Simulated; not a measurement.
# Se4Mo2, HSE06: a self-consistent calculation at fixed positions

Program: an electronic-structure code (development build), plane waves with its own PAW datasets. The cell matches entry 2310945 of the Crystallography Open Database, at 1.035 times its volume per atom.

## Input

Lengths are in Å, energies in eV and positions fractional. Keys for the starting density, mixing and convergence are left out.

```yaml
crystal:
  lattice:
    - [3.32575162, 0.0, 0.0]
    - [-1.66287581, 2.88018384, 0.0]
    - [0.0, 0.0, 13.04811309]
  atoms:
    - { symbol: Se, position: [0.3333, 0.6667, 0.625] }
    - { symbol: Se, position: [0.6666, 0.3333, 0.125] }
    - { symbol: Se, position: [0.3333, 0.6667, 0.875] }
    - { symbol: Se, position: [0.6667, 0.3334, 0.375] }
    - { symbol: Mo, position: [0.3333, 0.6667, 0.25] }
    - { symbol: Mo, position: [0.6666, 0.3333, 0.75] }
kpoints:
  mp_grid: { grid: [4, 4, 1], shift: [0, 0, 0] }
magnetization:
  spin_polarized: false
scf:
  occupations: { method: gaussian, width: 0.1448 }
hamiltonian:
  pseudopotentials: { kind: paw }
  xc: hse06
basis:
  ecutwfc: 420
```

## Result

The hybrid ran on the mesh above. Its free energy and density were then corrected to a 6×6×2 mesh, by adding the change that a PBE run showed between the two meshes.

- Free energy: -31802.2849 eV per cell, -5300.3808 eV per atom (its zero depends on the PAW datasets)
- Valence electrons: 92
- k-points at the start of the run: 10
- Spin: not polarised

Electrons near each atom are the smooth valence density's integral over a sphere (radii in Å: Se 1.40, Mo 1.40). The spheres may overlap, only waves up to 11 Å⁻¹ are summed, and the values aren't ionic charges.

| Atom | Electrons |
|---|---|
| Se 1 | 15.19 |
| Se 2 | 15.19 |
| Se 3 | 15.19 |
| Se 4 | 15.19 |
| Mo 5 | 12.81 |
| Mo 6 | 12.81 |

Long-wave Fourier components of the smooth valence density, as its integral over the cell times exp(-iG·r), in electrons:

| h k l | d, Å | Re | Im |
|---|---|---|---|
| 0 0 2 | 6.524 | -24.2 | 0.00 |
| 0 0 4 | 3.262 | -29.1 | 0.00 |
| 1 0 0 | 2.880 | -28.6 | -0.01 |
| 1 -1 0 | 2.880 | -28.6 | -0.01 |
| 0 1 0 | 2.880 | -28.6 | 0.00 |
| 1 0 1 | 2.812 | 13.1 | 0.00 |
| 1 0 -1 | 2.812 | -13.1 | 0.00 |
| 1 -1 1 | 2.812 | -13.1 | 0.00 |
| 1 -1 -1 | 2.812 | 13.1 | 0.00 |
| 0 1 1 | 2.812 | -13.1 | 0.00 |
| 0 1 -1 | 2.812 | 13.1 | -0.01 |
| 1 0 2 | 2.635 | 6.53 | 0.01 |
| 1 0 -2 | 2.635 | 6.54 | 0.00 |
| 1 -1 2 | 2.635 | 6.53 | 0.00 |

This state isn't known to be the ground state.
